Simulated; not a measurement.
# PbSi4, HSE06: a self-consistent calculation at fixed positions

Program: an electronic-structure code (development build), plane waves with its own PAW datasets. The cell is a known structure type with other elements put in, then strained and with its atoms displaced. It was generated, and needn't be a real material.

## Input

Lengths are in Å, energies in eV and positions fractional. Keys for the starting density, mixing and convergence are left out.

```yaml
crystal:
  lattice:
    - [2.041046, 3.640478, -0.025613]
    - [-2.23813, 3.754265, 0.066613]
    - [-0.159554, 0.040952, 7.229661]
  atoms:
    - { symbol: Pb, position: [0.00344, 0.983759, 0.997268] }
    - { symbol: Si, position: [0.329714, 0.335894, 0.634948] }
    - { symbol: Si, position: [0.675723, 0.670366, 0.367681] }
    - { symbol: Si, position: [0.339496, 0.327567, 0.264292] }
    - { symbol: Si, position: [0.674531, 0.657077, 0.729123] }
kpoints:
  mp_grid: { grid: [3, 3, 2], shift: [0, 0, 0] }
magnetization:
  spin_polarized: false
scf:
  occupations: { method: fermi_dirac, width: 0.0444 }
hamiltonian:
  pseudopotentials: { kind: paw }
  xc: hse06
basis:
  ecutwfc: 420
```

## Result

The hybrid ran on the mesh above. Its free energy and density were then corrected to a 5×5×3 mesh, by adding the change that a PBE run showed between the two meshes.

- Free energy: -14452.6516 eV per cell, -2890.5303 eV per atom (its zero depends on the PAW datasets)
- Valence electrons: 30
- k-points at the start of the run: 10
- Spin: not polarised

Electrons near each atom are the smooth valence density's integral over a sphere (radii in Å: Pb 1.40, Si 1.40). The spheres may overlap, only waves up to 11 Å⁻¹ are summed, and the values aren't ionic charges.

| Atom | Electrons |
|---|---|
| Pb 1 | 11.88 |
| Si 2 | 3.10 |
| Si 3 | 3.10 |
| Si 4 | 3.19 |
| Si 5 | 3.23 |

Long-wave Fourier components of the smooth valence density, as its integral over the cell times exp(-iG·r), in electrons:

| h k l | d, Å | Re | Im |
|---|---|---|---|
| 0 0 1 | 7.224 | 7.31 | 0.23 |
| 0 1 0 | 3.785 | 5.50 | 0.87 |
| 1 1 0 | 3.693 | 5.46 | 0.77 |
| 1 0 0 | 3.616 | 5.69 | -0.09 |
| 0 0 2 | 3.612 | 5.29 | 0.17 |
| 0 1 1 | 3.414 | 8.76 | 0.76 |
| 1 1 1 | 3.301 | 9.90 | 0.88 |
| 0 1 -1 | 3.295 | 9.74 | 0.76 |
| 1 1 -1 | 3.276 | 8.48 | 0.48 |
| 1 0 -1 | 3.276 | 9.65 | -0.47 |
| 1 0 1 | 3.193 | 8.25 | -0.05 |
| 0 1 2 | 2.671 | 6.36 | 1.02 |
| 1 0 -2 | 2.597 | 7.73 | -0.39 |
| 1 1 2 | 2.595 | 7.66 | 0.68 |

This state isn't known to be the ground state.
